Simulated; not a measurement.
# S2Cr, PBE0: a self-consistent calculation at fixed positions

Program: an electronic-structure code (development build), plane waves with its own PAW datasets. The cell is a known structure type with other elements put in, then strained and with its atoms displaced. It was generated, and needn't be a real material.

## Input

Lengths are in Å, energies in eV and positions fractional. Keys for the starting density, mixing and convergence are left out.

```yaml
crystal:
  lattice:
    - [3.35964, 0.001533, 0.003367]
    - [-1.678492, 2.97661, 0.011944]
    - [0.005692, 0.026601, 5.791396]
  atoms:
    - { symbol: S, position: [0.293135, 0.692703, 0.238872] }
    - { symbol: S, position: [0.687976, 0.296168, 0.753446] }
    - { symbol: Cr, position: [0.025322, 0.014404, 0.01806], spin: 3.0 }
kpoints:
  mp_grid: { grid: [4, 4, 2], shift: [0, 0, 0] }
magnetization:
  spin_polarized: true
scf:
  occupations: { method: fermi_dirac }
hamiltonian:
  pseudopotentials: { kind: paw }
  xc: pbe0
basis:
  ecutwfc: 420
```

## Result

The hybrid ran on the mesh above. Its free energy and density were then corrected to a 6×6×3 mesh, by adding the change that a PBE run showed between the two meshes.

- Free energy: -5183.6844 eV per cell, -1727.8948 eV per atom (its zero depends on the PAW datasets)
- Valence electrons: 26
- k-points at the start of the run: 20
- Spin: collinear
- Total spin moment of the cell: about 2.0 μB

Electrons near each atom are the smooth valence density's integral over a sphere (radii in Å: S 1.32, Cr 1.40). The spheres may overlap, only waves up to 11 Å⁻¹ are summed, and the values aren't ionic charges. The spin moments are the program's own, from other spheres that don't overlap.

| Atom | Electrons | Spin moment, μB |
|---|---|---|
| S 1 | 5.40 | -0.29 |
| S 2 | 5.19 | -0.44 |
| Cr 3 | 13.50 | 2.61 |

Long-wave Fourier components of the smooth valence density, as the integral over the cell of the density times exp(-iG·r), in electrons:

| h k l | d, Å | Re | Im |
|---|---|---|---|
| 0 0 1 | 5.791 | 12.6 | -1.37 |
| 0 1 0 | 2.977 | 7.61 | -0.89 |
| 1 0 0 | 2.927 | 7.44 | -1.59 |
| 1 -1 0 | 2.925 | 5.19 | -0.72 |
| 0 0 2 | 2.896 | 4.10 | -2.31 |
| 0 1 1 | 2.658 | 12.2 | -1.51 |
| 0 1 -1 | 2.638 | 4.62 | 0.16 |
| 1 0 1 | 2.619 | 4.36 | -2.63 |
| 1 -1 -1 | 2.614 | 5.83 | 0.36 |
| 1 -1 1 | 2.608 | 10.4 | -1.40 |
| 1 0 -1 | 2.606 | 12.0 | -0.28 |
| 0 1 2 | 2.085 | 7.43 | -2.11 |
| 0 1 -2 | 2.066 | 7.05 | 0.90 |
| 1 0 2 | 2.065 | 6.61 | -2.53 |

This state isn't known to be the ground state. The atoms' spin moments are those before the correction to the finer mesh. A hybrid can settle in a wrong state on a partly filled d or f shell, so these values are doubtful.
